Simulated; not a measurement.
# Ba2RuO6W, r2SCAN: a self-consistent calculation at fixed positions

Program: an electronic-structure code (development build), plane waves with its own PAW datasets. The cell is a known structure type with other elements put in, at an estimated volume. It was generated, and needn't be a real material.

## Input

Lengths are in Å, energies in eV and positions fractional. Keys for the starting density, mixing and convergence are left out.

```yaml
crystal:
  lattice:
    - [0.0, 4.092662, 4.092662]
    - [4.092662, 0.0, 4.092662]
    - [4.092662, 4.092662, 0.0]
  atoms:
    - { symbol: Ba, position: [0.25, 0.25, 0.25] }
    - { symbol: Ba, position: [0.75, 0.75, 0.75] }
    - { symbol: Ru, position: [0.0, 0.0, 0.0] }
    - { symbol: O, position: [0.738, 0.262, 0.262] }
    - { symbol: O, position: [0.262, 0.738, 0.262] }
    - { symbol: O, position: [0.262, 0.738, 0.738] }
    - { symbol: O, position: [0.738, 0.262, 0.738] }
    - { symbol: O, position: [0.262, 0.262, 0.738] }
    - { symbol: O, position: [0.738, 0.738, 0.262] }
    - { symbol: W, position: [0.5, 0.5, 0.5] }
kpoints:
  mp_grid: { grid: [4, 4, 4], shift: [0.0, 0.0, 0.0] }
magnetization:
  spin_polarized: false
scf:
  occupations: { method: cold, width: 0.2253 }
  lower_state_search: "off"
hamiltonian:
  pseudopotentials: { kind: paw }
  xc: r2scan
basis:
  ecutwfc: 500
```

## Result

- Free energy: -31637.6919 eV per cell, -3163.7692 eV per atom (its zero depends on the PAW datasets)
- Energy extrapolated to zero smearing: -31637.6919 eV per cell
- Valence electrons: 86
- k-points at the start of the run: 8
- Spin: not polarised

Electrons near each atom are the smooth valence density's integral over a sphere (radii in Å: Ba 1.40, Ru 1.40, O 0.95, W 1.40). The spheres may overlap, only waves up to 11 Å⁻¹ are summed, and the values aren't ionic charges.

| Atom | Electrons |
|---|---|
| Ba 1 | 7.38 |
| Ba 2 | 7.38 |
| Ru 3 | 15.07 |
| O 4 | 5.76 |
| O 5 | 5.76 |
| O 6 | 5.76 |
| O 7 | 5.76 |
| O 8 | 5.76 |
| O 9 | 5.76 |
| W 10 | 13.27 |

Long-wave Fourier components of the smooth valence density, as its integral over the cell times exp(-iG·r), in electrons:

| h k l | d, Å | Re | Im |
|---|---|---|---|
| 0 0 1 | 4.726 | 0.05 | 0.00 |
| 0 1 0 | 4.726 | 0.05 | 0.00 |
| 1 0 0 | 4.726 | 0.05 | 0.00 |
| 1 1 1 | 4.726 | 0.05 | 0.00 |
| 0 1 1 | 4.093 | 21.1 | 0.00 |
| 1 0 1 | 4.093 | 21.1 | 0.00 |
| 1 1 0 | 4.093 | 21.1 | 0.00 |
| 1 2 1 | 2.894 | 13.8 | 0.00 |
| 2 1 1 | 2.894 | 13.8 | 0.00 |
| 0 1 -1 | 2.894 | 13.8 | 0.00 |
| 1 0 -1 | 2.894 | 13.8 | 0.00 |
| 1 1 2 | 2.894 | 13.8 | 0.00 |
| 1 -1 0 | 2.894 | 13.8 | 0.00 |
| 0 1 2 | 2.468 | 2.87 | 0.00 |

This state isn't known to be the ground state.
